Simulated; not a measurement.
# As2Pd2Sr, PBE: a self-consistent calculation at fixed positions

Program: an electronic-structure code (development build), plane waves with its own PAW datasets. The cell is a known structure type with other elements put in, then strained and with its atoms displaced. It was generated, and needn't be a real material.

## Input

Lengths are in Å, energies in eV and positions fractional. Keys for the starting density, mixing and convergence are left out.

```yaml
crystal:
  lattice:
    - [0.018259, 4.305788, 0.004101]
    - [4.335159, 0.018259, -0.130305]
    - [2.326017, 2.157324, -5.097399]
  atoms:
    - { symbol: As, position: [0.387986, 0.390593, 0.226923] }
    - { symbol: As, position: [0.61419, 0.623477, 0.768162] }
    - { symbol: Pd, position: [0.761303, 0.260092, 0.488719] }
    - { symbol: Pd, position: [0.263741, 0.747718, 0.486491] }
    - { symbol: Sr, position: [0.001565, 0.010214, 0.98868] }
kpoints:
  mp_grid: { grid: [5, 5, 4], shift: [0.5, 0.5, 0.5] }
magnetization:
  spin_polarized: false
scf:
  occupations: { method: fermi_dirac }
  lower_state_search: "off"
hamiltonian:
  pseudopotentials: { kind: paw }
  xc: pbe
basis:
  ecutwfc: 420
```

## Result

- Free energy: -27205.6932 eV per cell, -5441.1386 eV per atom (its zero depends on the PAW datasets)
- Energy extrapolated to zero smearing: -27205.6568 eV per cell
- Valence electrons: 76
- k-points at the start of the run: 50
- Spin: not polarised

Electrons near each atom are the smooth valence density's integral over a sphere (radii in Å: As 1.40, Pd 1.40, Sr 1.40). The spheres may overlap, only waves up to 11 Å⁻¹ are summed, and the values aren't ionic charges.

| Atom | Electrons |
|---|---|
| As 1 | 14.41 |
| As 2 | 14.35 |
| Pd 3 | 17.43 |
| Pd 4 | 17.43 |
| Sr 5 | 8.12 |

Long-wave Fourier components of the smooth valence density, as its integral over the cell times exp(-iG·r), in electrons:

| h k l | d, Å | Re | Im |
|---|---|---|---|
| 0 0 1 | 5.027 | -20.0 | -1.81 |
| 0 1 1 | 4.066 | -10.4 | 0.62 |
| 1 0 0 | 3.961 | -11.8 | 0.09 |
| 1 0 1 | 3.955 | -11.3 | 0.22 |
| 0 1 0 | 3.893 | -12.3 | 0.41 |
| 1 1 1 | 3.066 | 1.34 | -0.14 |
| 1 -1 0 | 3.040 | 1.35 | 2.30 |
| 0 1 2 | 2.730 | 13.2 | 0.04 |
| 1 1 2 | 2.666 | 27.4 | 1.33 |
| 1 -1 -1 | 2.653 | 27.4 | -2.77 |
| 1 0 -1 | 2.648 | 14.2 | -0.59 |
| 1 0 2 | 2.642 | 14.3 | 0.77 |
| 0 1 -1 | 2.577 | 14.5 | -1.17 |
| 1 1 0 | 2.572 | 26.2 | -2.49 |

This state isn't known to be the ground state.
